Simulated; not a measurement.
# ReAuHo, PBE: a self-consistent calculation at fixed positions

Program: an electronic-structure code (development build), plane waves with its own PAW datasets. The cell is a known structure type with other elements put in, then strained and with its atoms displaced. It was generated, and needn't be a real material.

## Input

Lengths are in Å, energies in eV and positions fractional. Keys for the starting density, mixing and convergence are left out.

```yaml
crystal:
  lattice:
    - [-0.01329, 3.206853, 3.152517]
    - [3.044573, 0.025833, 3.113394]
    - [3.051927, 3.175084, 0.018479]
  atoms:
    - { symbol: Re, position: [0.001895, 0.005023, 0.992645] }
    - { symbol: Au, position: [0.275522, 0.253568, 0.249661] }
    - { symbol: Ho, position: [0.51013, 0.495669, 0.511613] }
kpoints:
  mp_grid: { grid: [5, 5, 5], shift: [0.0, 0.5, 0.0] }
magnetization:
  spin_polarized: false
scf:
  occupations: { method: fermi_dirac, width: 0.025 }
  lower_state_search: "off"
hamiltonian:
  pseudopotentials: { kind: paw }
  xc: pbe
basis:
  ecutwfc: 420
```

## Result

- Free energy: -35331.5938 eV per cell, -11777.1979 eV per atom (its zero depends on the PAW datasets)
- Energy extrapolated to zero smearing: -35331.5595 eV per cell
- Valence electrons: 55
- k-points at the start of the run: 63
- Spin: not polarised

Electrons near each atom are the smooth valence density's integral over a sphere (radii in Å: Re 1.40, Au 1.40, Ho 1.40). The spheres may overlap, only waves up to 11 Å⁻¹ are summed, and the values aren't ionic charges.

| Atom | Electrons |
|---|---|
| Re 1 | 13.56 |
| Au 2 | 18.31 |
| Ho 3 | 19.29 |

Long-wave Fourier components of the smooth valence density, as its integral over the cell times exp(-iG·r), in electrons:

| h k l | d, Å | Re | Im |
|---|---|---|---|
| 1 0 0 | 3.632 | -7.59 | -12.4 |
| 1 1 1 | 3.611 | -2.96 | 14.9 |
| 0 0 1 | 3.584 | -5.40 | -11.8 |
| 0 1 0 | 3.572 | -5.76 | -14.1 |
| 1 0 1 | 3.178 | 10.6 | 0.32 |
| 1 1 0 | 3.123 | 10.6 | 1.33 |
| 0 1 1 | 3.055 | 10.2 | -0.26 |
| 2 1 1 | 2.248 | 24.0 | -4.70 |
| 0 1 -1 | 2.207 | 24.0 | 0.42 |
| 1 -1 0 | 2.204 | 23.9 | -1.97 |
| 1 1 2 | 2.200 | 23.6 | -3.07 |
| 1 0 -1 | 2.191 | 23.7 | -1.53 |
| 1 2 1 | 2.177 | 23.4 | -2.61 |
| 2 0 1 | 1.918 | -2.47 | 7.93 |

This state isn't known to be the ground state.
